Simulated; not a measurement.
# Ir4Sr2, PBE: a self-consistent calculation at fixed positions

Program: an electronic-structure code (development build), plane waves with its own PAW datasets. The cell is a known structure type with other elements put in, at an estimated volume. It was generated, and needn't be a real material.

## Input

Lengths are in Å, energies in eV and positions fractional. Keys for the starting density, mixing and convergence are left out.

```yaml
crystal:
  lattice:
    - [0.0, 3.921718, 3.921718]
    - [3.921718, 0.0, 3.921718]
    - [3.921718, 3.921718, 0.0]
  atoms:
    - { symbol: Ir, position: [0.625, 0.625, 0.625] }
    - { symbol: Ir, position: [0.125, 0.625, 0.625] }
    - { symbol: Ir, position: [0.625, 0.625, 0.125] }
    - { symbol: Ir, position: [0.625, 0.125, 0.625] }
    - { symbol: Sr, position: [0.0, 0.0, 0.0] }
    - { symbol: Sr, position: [0.25, 0.25, 0.25] }
kpoints:
  mp_grid: { grid: [4, 4, 4], shift: [0.0, 0.0, 0.0] }
magnetization:
  spin_polarized: false
scf:
  occupations: { method: fermi_dirac }
  lower_state_search: "off"
hamiltonian:
  pseudopotentials: { kind: paw }
  xc: pbe
basis:
  ecutwfc: 420
```

## Result

- Free energy: -54831.1899 eV per cell, -9138.5317 eV per atom (its zero depends on the PAW datasets)
- Energy extrapolated to zero smearing: -54831.0911 eV per cell
- Valence electrons: 88
- k-points at the start of the run: 8
- Spin: not polarised

Electrons near each atom are the smooth valence density's integral over a sphere (radii in Å: Ir 1.40, Sr 1.40). The spheres may overlap, only waves up to 11 Å⁻¹ are summed, and the values aren't ionic charges.

| Atom | Electrons |
|---|---|
| Ir 1 | 15.88 |
| Ir 2 | 15.88 |
| Ir 3 | 15.88 |
| Ir 4 | 15.88 |
| Sr 5 | 8.18 |
| Sr 6 | 8.18 |

Long-wave Fourier components of the smooth valence density, as its integral over the cell times exp(-iG·r), in electrons:

| h k l | d, Å | Re | Im |
|---|---|---|---|
| 0 1 0 | 4.528 | -12.0 | 12.0 |
| 1 0 0 | 4.528 | -12.0 | 12.0 |
| 0 0 1 | 4.528 | -12.0 | 12.0 |
| 1 1 1 | 4.528 | -12.0 | -12.0 |
| 1 -1 0 | 2.773 | 8.17 | 0.00 |
| 0 1 -1 | 2.773 | 8.17 | 0.00 |
| 1 0 -1 | 2.773 | 8.17 | 0.00 |
| 1 2 1 | 2.773 | 8.17 | 0.00 |
| 2 1 1 | 2.773 | 8.17 | 0.00 |
| 1 1 2 | 2.773 | 8.17 | 0.00 |
| 0 2 1 | 2.365 | 13.9 | 13.9 |
| 1 -1 1 | 2.365 | 13.9 | -13.9 |
| 1 -1 -1 | 2.365 | 13.9 | 13.9 |
| 2 0 1 | 2.365 | 13.9 | 13.9 |

This state isn't known to be the ground state.
